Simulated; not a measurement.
# Mn4, a composed functional: a self-consistent calculation at fixed positions

Program: an electronic-structure code (development build), plane waves with its own PAW datasets. The cell is strained, with displaced atoms. It was generated, and needn't be a real material.

## Input

Lengths are in Å, energies in eV and positions fractional. Keys for the starting density, mixing and convergence are left out.

```yaml
crystal:
  lattice:
    - [-1.579136, 4.713756, 1.593288]
    - [1.568342, 1.59746, 4.690445]
    - [1.576132, 1.556646, -1.552473]
  atoms:
    - { symbol: Mn, position: [0.994786, 0.999461, 0.006375] }
    - { symbol: Mn, position: [0.498007, 0.498064, 0.036598] }
    - { symbol: Mn, position: [0.498874, 0.006051, 0.50607] }
    - { symbol: Mn, position: [5.0e-05, 0.506247, 0.490651] }
kpoints:
  mp_grid: { grid: [3, 3, 4], shift: [0, 0, 0] }
magnetization:
  spin_polarized: false
scf:
  occupations: { method: fermi_dirac, width: 0.0968 }
hamiltonian:
  pseudopotentials: { kind: paw }
  xc: { exchange: pbesol, correlation: pbesol, exx: { coeff: 0.085 } }
basis:
  ecutwfc: 420
```

## Result

The hybrid ran on the mesh above. Its free energy and density were then corrected to a 4×4×7 mesh, by adding the change that a PBEsol run showed between the two meshes.

- Free energy: -15477.7426 eV per cell, -3869.4356 eV per atom (its zero depends on the PAW datasets)
- Valence electrons: 60
- k-points at the start of the run: 19
- Spin: not polarised

Electrons near each atom are the smooth valence density's integral over a sphere (radii in Å: Mn 1.40). The spheres may overlap, only waves up to 11 Å⁻¹ are summed, and the values aren't ionic charges.

| Atom | Electrons |
|---|---|
| Mn 1 | 14.25 |
| Mn 2 | 14.25 |
| Mn 3 | 14.25 |
| Mn 4 | 14.25 |

Long-wave Fourier components of the smooth valence density, as its integral over the cell times exp(-iG·r), in electrons:

| h k l | d, Å | Re | Im |
|---|---|---|---|
| 1 1 0 | 4.453 | 0.00 | 1.65 |
| 1 0 0 | 4.446 | -0.01 | 0.16 |
| 0 1 0 | 4.429 | 0.00 | -0.10 |
| 2 1 0 | 2.573 | -0.01 | 0.45 |
| 1 2 0 | 2.563 | -0.01 | -0.08 |
| 0 0 1 | 2.562 | -0.23 | -2.68 |
| 1 -1 0 | 2.559 | 0.01 | -0.49 |
| 1 0 1 | 2.549 | 0.23 | 1.10 |
| 0 1 -1 | 2.545 | 0.22 | -2.72 |
| 2 2 0 | 2.227 | 32.8 | -0.16 |
| 2 0 0 | 2.223 | 32.8 | 0.85 |
| 1 1 1 | 2.221 | 32.6 | -2.11 |
| 1 1 -1 | 2.220 | 32.4 | 1.94 |
| 0 2 0 | 2.214 | 32.6 | -1.01 |

This state isn't known to be the ground state.
